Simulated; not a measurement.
# Dy2Cl4, PBE: a self-consistent calculation at fixed positions

Program: an electronic-structure code (development build), plane waves with its own PAW datasets. The cell is a known structure type with other elements put in, at an estimated volume. It was generated, and needn't be a real material.

## Input

Lengths are in Å, energies in eV and positions fractional. Keys for the starting density, mixing and convergence are left out.

```yaml
crystal:
  lattice:
    - [3.28997297, 3.28997297, 0.0]
    - [-3.28997297, 3.28997297, 0.0]
    - [0.0, 0.0, 6.57994594]
  atoms:
    - { symbol: Dy, position: [0.0, 0.0, 0.0], spin: 5.0 }
    - { symbol: Dy, position: [0.5, 0.5, 0.5], spin: -5.0 }
    - { symbol: Cl, position: [0.5, 0.0, 0.25] }
    - { symbol: Cl, position: [0.0, 0.5, 0.75] }
    - { symbol: Cl, position: [0.5, 0.0, 0.75] }
    - { symbol: Cl, position: [0.0, 0.5, 0.25] }
kpoints:
  mp_grid: { grid: [4, 4, 3], shift: [0.0, 0.0, 0.5] }
magnetization:
  spin_polarized: true
scf:
  occupations: { method: fermi_dirac, width: 0.0998 }
hamiltonian:
  pseudopotentials: { kind: paw }
  xc: pbe
basis:
  ecutwfc: 420
```

## Result

- Free energy: -25541.4448 eV per cell, -4256.9075 eV per atom (its zero depends on the PAW datasets)
- Energy extrapolated to zero smearing: -25541.3671 eV per cell
- Valence electrons: 68
- k-points at the start of the run: 26 (the crystal's symmetry wasn't imposed)
- Spin: collinear
- Total spin moment of the cell: about 0.0 μB

Electrons near each atom are the smooth valence density's integral over a sphere (radii in Å: Dy 1.40, Cl 1.28). The spheres may overlap, only waves up to 11 Å⁻¹ are summed, and the values aren't ionic charges. The spin moments are the program's own, from other spheres that don't overlap.

| Atom | Electrons | Spin moment, μB |
|---|---|---|
| Dy 1 | 17.90 | 4.17 |
| Dy 2 | 17.90 | -4.17 |
| Cl 3 | 6.31 | 0.00 |
| Cl 4 | 6.31 | 0.00 |
| Cl 5 | 6.31 | 0.00 |
| Cl 6 | 6.31 | 0.00 |

Long-wave Fourier components of the smooth valence density, as the integral over the cell of the density times exp(-iG·r), in electrons:

| h k l | d, Å | Re | Im |
|---|---|---|---|
| 1 0 1 | 3.799 | 29.3 | 0.00 |
| 1 0 -1 | 3.799 | 29.3 | 0.00 |
| 0 1 1 | 3.799 | 29.3 | 0.00 |
| 0 1 -1 | 3.799 | 29.3 | 0.00 |
| 1 -1 0 | 3.290 | 11.1 | 0.00 |
| 0 0 2 | 3.290 | 11.1 | 0.00 |
| 1 1 0 | 3.290 | 11.1 | 0.00 |
| 0 2 0 | 2.326 | 29.6 | 0.00 |
| 1 1 2 | 2.326 | 29.6 | 0.00 |
| 1 1 -2 | 2.326 | 29.6 | 0.00 |
| 1 -1 2 | 2.326 | 29.6 | 0.00 |
| 1 -1 -2 | 2.326 | 29.6 | 0.00 |
| 2 0 0 | 2.326 | 29.6 | 0.00 |
| 0 1 3 | 1.984 | 17.3 | 0.00 |

This state isn't known to be the ground state. An open f shell has many self-consistent states, and a run often ends in a higher one.
